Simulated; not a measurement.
# Lu2I2O2, PBEsol: a self-consistent calculation at fixed positions

Program: an electronic-structure code (development build), plane waves with its own PAW datasets. The cell matches entry 2216822 of the Crystallography Open Database, at 1.027 times its volume per atom.

## Input

Lengths are in Å, energies in eV and positions fractional. Keys for the starting density, mixing and convergence are left out.

```yaml
crystal:
  lattice:
    - [3.893103, 0.0, 0.0]
    - [0.0, 3.893103, 0.0]
    - [0.0, 0.0, 9.271406]
  atoms:
    - { symbol: Lu, position: [0.75, 0.75, 0.38386] }
    - { symbol: Lu, position: [0.25, 0.25, 0.61614] }
    - { symbol: I, position: [0.25, 0.25, 0.17918] }
    - { symbol: I, position: [0.75, 0.75, 0.82082] }
    - { symbol: O, position: [0.75, 0.25, 0.5] }
    - { symbol: O, position: [0.25, 0.75, 0.5] }
kpoints:
  mp_grid: { grid: [5, 5, 2], shift: [0.0, 0.0, 0.0] }
magnetization:
  spin_polarized: false
scf:
  occupations: { method: fermi_dirac }
  lower_state_search: "off"
hamiltonian:
  pseudopotentials: { kind: paw }
  xc: pbesol
basis:
  ecutwfc: 420
```

## Result

- Free energy: -45220.1655 eV per cell, -7536.6943 eV per atom (its zero depends on the PAW datasets)
- Energy extrapolated to zero smearing: -45220.1655 eV per cell
- Valence electrons: 96
- k-points at the start of the run: 12
- Spin: not polarised

Electrons near each atom are the smooth valence density's integral over a sphere (radii in Å: Lu 1.40, I 1.40, O 0.95). The spheres may overlap, only waves up to 11 Å⁻¹ are summed, and the values aren't ionic charges.

| Atom | Electrons |
|---|---|
| Lu 1 | 22.98 |
| Lu 2 | 22.98 |
| I 3 | 15.12 |
| I 4 | 15.12 |
| O 5 | 5.74 |
| O 6 | 5.74 |

Long-wave Fourier components of the smooth valence density, as its integral over the cell times exp(-iG·r), in electrons:

| h k l | d, Å | Re | Im |
|---|---|---|---|
| 0 0 1 | 9.271 | -33.3 | 0.00 |
| 0 0 2 | 4.636 | -1.33 | 0.00 |
| 0 1 1 | 3.590 | 3.98 | 0.00 |
| 0 1 -1 | 3.590 | -3.98 | 0.00 |
| 1 0 1 | 3.590 | 3.98 | 0.00 |
| 1 0 -1 | 3.590 | -3.98 | 0.00 |
| 0 0 3 | 3.091 | -9.08 | 0.00 |
| 0 1 2 | 2.981 | -49.7 | 0.00 |
| 0 1 -2 | 2.981 | 49.7 | 0.00 |
| 1 0 2 | 2.981 | -49.7 | 0.00 |
| 1 0 -2 | 2.981 | 49.7 | 0.00 |
| 1 1 0 | 2.753 | -42.7 | 0.00 |
| 1 -1 0 | 2.753 | 42.7 | 0.00 |
| 1 1 1 | 2.639 | 7.67 | 0.00 |

This state isn't known to be the ground state.
